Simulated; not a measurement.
# Nb2Rh6F3KBr, PBE: a self-consistent calculation at fixed positions

Program: an electronic-structure code (development build), plane waves with its own PAW datasets. The cell is a stack of two films. It was generated, and needn't be a real material.

## Input

Lengths are in Å, energies in eV and positions fractional. Keys for the starting density, mixing and convergence are left out.

```yaml
crystal:
  lattice:
    - [4.268346, 0.047582, -0.101422]
    - [0.047582, 4.16236, -0.107024]
    - [-0.305295, -0.32216, 12.337051]
  atoms:
    - { symbol: Nb, position: [0.208898, 0.727269, 0.19015] }
    - { symbol: Nb, position: [0.212184, 0.7248, 0.465955] }
    - { symbol: Rh, position: [0.175182, 0.217129, 0.050686] }
    - { symbol: Rh, position: [0.208606, 0.186615, 0.327472] }
    - { symbol: Rh, position: [0.704629, 0.253205, 0.196984] }
    - { symbol: Rh, position: [0.693227, 0.220988, 0.444758] }
    - { symbol: Rh, position: [0.701699, 0.761806, 0.064567] }
    - { symbol: Rh, position: [0.718682, 0.705748, 0.321285] }
    - { symbol: F, position: [0.855426, 0.02462, 0.875158] }
    - { symbol: F, position: [0.398182, 0.998612, 0.665638] }
    - { symbol: F, position: [0.899866, 0.547924, 0.66801] }
    - { symbol: K, position: [0.382684, 0.532139, 0.876029] }
    - { symbol: Br, position: [0.881578, 0.016642, 0.6645] }
kpoints:
  mp_grid: { grid: [4, 4, 2], shift: [0.0, 0.5, 0.5] }
magnetization:
  spin_polarized: false
scf:
  occupations: { method: fermi_dirac }
  lower_state_search: "off"
hamiltonian:
  pseudopotentials: { kind: paw }
  xc: pbe
basis:
  ecutwfc: 420
```

## Result

- Free energy: -54263.1009 eV per cell, -4174.0847 eV per atom (its zero depends on the PAW datasets)
- Energy extrapolated to zero smearing: -54262.9018 eV per cell
- Valence electrons: 165
- k-points at the start of the run: 16
- Spin: not polarised

Electrons near each atom are the smooth valence density's integral over a sphere (radii in Å: Nb 1.40, Rh 1.40, F 0.96, K 1.40, Br 1.40). The spheres may overlap, only waves up to 11 Å⁻¹ are summed, and the values aren't ionic charges.

| Atom | Electrons |
|---|---|
| Nb 1 | 11.48 |
| Nb 2 | 11.07 |
| Rh 3 | 16.13 |
| Rh 4 | 16.57 |
| Rh 5 | 16.49 |
| Rh 6 | 16.31 |
| Rh 7 | 16.24 |
| Rh 8 | 16.60 |
| F 9 | 6.61 |
| F 10 | 6.64 |
| F 11 | 6.67 |
| K 12 | 7.89 |
| Br 13 | 6.17 |

Long-wave Fourier components of the smooth valence density, as its integral over the cell times exp(-iG·r), in electrons:

| h k l | d, Å | Re | Im |
|---|---|---|---|
| 0 0 1 | 12.314 | -0.95 | -47.9 |
| 0 0 2 | 6.157 | -2.97 | -0.34 |
| 1 0 0 | 4.264 | 1.22 | 12.3 |
| 0 1 0 | 4.157 | 9.06 | -6.08 |
| 0 0 3 | 4.105 | 12.7 | -15.6 |
| 1 0 -1 | 4.090 | -3.65 | -6.07 |
| 0 1 -1 | 4.001 | 5.11 | -0.01 |
| 1 0 1 | 3.971 | 6.30 | 1.21 |
| 0 1 1 | 3.880 | -7.36 | 4.23 |
| 1 0 -2 | 3.586 | -1.67 | -0.56 |
| 0 1 -2 | 3.530 | -3.07 | 0.85 |
| 1 0 2 | 3.430 | 1.15 | -8.17 |
| 0 1 2 | 3.367 | 6.66 | -3.17 |
| 0 0 4 | 3.079 | -12.4 | 3.45 |

This state isn't known to be the ground state.
